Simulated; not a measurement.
# C3SiH8, PBEsol: a self-consistent calculation at fixed positions

Program: an electronic-structure code (development build), plane waves with its own PAW datasets. The system is an isolated atom, molecule or cluster in a periodic box.

## Input

Lengths are in Å, energies in eV and positions fractional. Keys for the starting density, mixing and convergence are left out.

```yaml
crystal:
  lattice:
    - [11.908615, 0.0, 0.0]
    - [0.0, 10.052647, 0.0]
    - [0.0, 0.0, 10.500198]
  atoms:
    - { symbol: C, position: [0.483907702, 0.411675556, 0.554522566] }
    - { symbol: C, position: [0.383099735, 0.431999376, 0.461654847] }
    - { symbol: Si, position: [0.60989293, 0.410256731, 0.494226732] }
    - { symbol: C, position: [0.376873504, 0.572987524, 0.410769373] }
    - { symbol: H, position: [0.468114924, 0.419075075, 0.658362647] }
    - { symbol: H, position: [0.301232346, 0.415924706, 0.515787972] }
    - { symbol: H, position: [0.388892908, 0.356847307, 0.375941005] }
    - { symbol: H, position: [0.625038136, 0.412264977, 0.355175045] }
    - { symbol: H, position: [0.698767654, 0.391211603, 0.578057064] }
    - { symbol: H, position: [0.380774401, 0.643152693, 0.477660768] }
    - { symbol: H, position: [0.431771468, 0.591468249, 0.341637353] }
    - { symbol: H, position: [0.302909513, 0.574813447, 0.355753527] }
kpoints:
  mp_grid: { grid: [1, 1, 1], shift: [0.0, 0.0, 0.0] }
magnetization:
  spin_polarized: false
scf:
  occupations: { method: fermi_dirac }
  lower_state_search: "off"
hamiltonian:
  pseudopotentials: { kind: paw }
  xc: pbesol
basis:
  ecutwfc: 420
```

## Result

- Free energy: -1484.7367 eV per cell, -123.7281 eV per atom (its zero depends on the PAW datasets)
- Energy extrapolated to zero smearing: -1484.7367 eV per cell
- Valence electrons: 24
- k-points at the start of the run: 1
- Spin: not polarised

Electrons near each atom are the smooth valence density's integral over a sphere (radii in Å: C 1.06, Si 1.40, H 0.66). The spheres may overlap, only waves up to 11 Å⁻¹ are summed, and the values aren't ionic charges.

| Atom | Electrons |
|---|---|
| C 1 | 4.31 |
| C 2 | 4.47 |
| Si 3 | 4.40 |
| C 4 | 4.90 |
| H 5 | 0.83 |
| H 6 | 0.82 |
| H 7 | 0.78 |
| H 8 | 0.71 |
| H 9 | 0.76 |
| H 10 | 0.99 |
| H 11 | 1.01 |
| H 12 | 0.92 |

Long-wave Fourier components of the smooth valence density, as its integral over the cell times exp(-iG·r), in electrons:

| h k l | d, Å | Re | Im |
|---|---|---|---|
| 1 0 0 | 11.909 | -17.3 | -5.46 |
| 0 0 1 | 10.500 | -19.9 | -3.53 |
| 0 1 0 | 10.053 | -19.2 | -4.92 |
| 1 0 1 | 7.876 | 11.3 | 6.51 |
| 1 0 -1 | 7.876 | 17.3 | 2.47 |
| 1 1 0 | 7.682 | 15.9 | 8.49 |
| 1 -1 0 | 7.682 | 11.8 | 0.83 |
| 0 1 1 | 7.261 | 17.7 | 7.33 |
| 0 1 -1 | 7.261 | 14.1 | 1.54 |
| 1 1 1 | 6.200 | -11.9 | -9.67 |
| 1 1 -1 | 6.200 | -14.1 | -4.81 |
| 1 -1 1 | 6.200 | -6.23 | -1.29 |
| 1 -1 -1 | 6.200 | -13.7 | 0.38 |
| 2 0 0 | 5.954 | 4.00 | 7.27 |

This state isn't known to be the ground state.
